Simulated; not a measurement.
# P2Sr2Ag2, BLYP: a self-consistent calculation at fixed positions

Program: an electronic-structure code (development build), plane waves with its own PAW datasets. The cell is strained, with displaced atoms. It was generated, and needn't be a real material.

## Input

Lengths are in Å, energies in eV and positions fractional. Keys for the starting density, mixing and convergence are left out.

```yaml
crystal:
  lattice:
    - [4.527311, -0.05637, -0.037762]
    - [-2.312473, 3.966169, 0.038601]
    - [-0.070488, 0.042505, 8.428524]
  atoms:
    - { symbol: P, position: [0.367771, 0.654434, 0.258477] }
    - { symbol: P, position: [0.66748, 0.348236, 0.736868] }
    - { symbol: Sr, position: [0.971852, 0.024171, 0.997811] }
    - { symbol: Sr, position: [0.949086, 0.955029, 0.50942] }
    - { symbol: Ag, position: [0.333305, 0.690043, 0.753401] }
    - { symbol: Ag, position: [0.629178, 0.292838, 0.246096] }
kpoints:
  mp_grid: { grid: [5, 5, 2], shift: [0.0, 0.0, 0.5] }
magnetization:
  spin_polarized: false
scf:
  occupations: { method: fermi_dirac }
  lower_state_search: "off"
hamiltonian:
  pseudopotentials: { kind: paw }
  xc: blyp
basis:
  ecutwfc: 420
```

## Result

- Free energy: -23848.8151 eV per cell, -3974.8025 eV per atom (its zero depends on the PAW datasets)
- Energy extrapolated to zero smearing: -23848.8107 eV per cell
- Valence electrons: 68
- k-points at the start of the run: 25
- Spin: not polarised

Electrons near each atom are the smooth valence density's integral over a sphere (radii in Å: P 1.39, Sr 1.40, Ag 1.40). The spheres may overlap, only waves up to 11 Å⁻¹ are summed, and the values aren't ionic charges.

| Atom | Electrons |
|---|---|
| P 1 | 4.48 |
| P 2 | 4.47 |
| Sr 3 | 8.00 |
| Sr 4 | 8.03 |
| Ag 5 | 18.14 |
| Ag 6 | 18.14 |

Long-wave Fourier components of the smooth valence density, as the integral over the cell of the density times exp(-iG·r), in electrons:

| h k l | d, Å | Re | Im |
|---|---|---|---|
| 0 0 1 | 8.427 | 0.21 | 0.61 |
| 0 0 2 | 4.214 | -24.0 | -0.87 |
| 1 -1 0 | 3.966 | -7.03 | 1.33 |
| 0 1 0 | 3.937 | -1.01 | 0.30 |
| 1 0 0 | 3.883 | -9.35 | 1.27 |
| 1 -1 -1 | 3.616 | 17.9 | 3.20 |
| 0 1 1 | 3.580 | -22.5 | -3.48 |
| 1 -1 1 | 3.562 | -18.9 | 0.01 |
| 0 1 -1 | 3.554 | 22.7 | -1.30 |
| 1 0 -1 | 3.539 | -18.2 | -4.34 |
| 1 0 1 | 3.514 | 18.1 | 2.60 |
| 1 -1 -2 | 2.917 | 25.2 | 2.73 |
| 0 1 2 | 2.891 | 16.9 | 0.59 |
| 1 0 -2 | 2.869 | 23.4 | 3.85 |

This state isn't known to be the ground state.
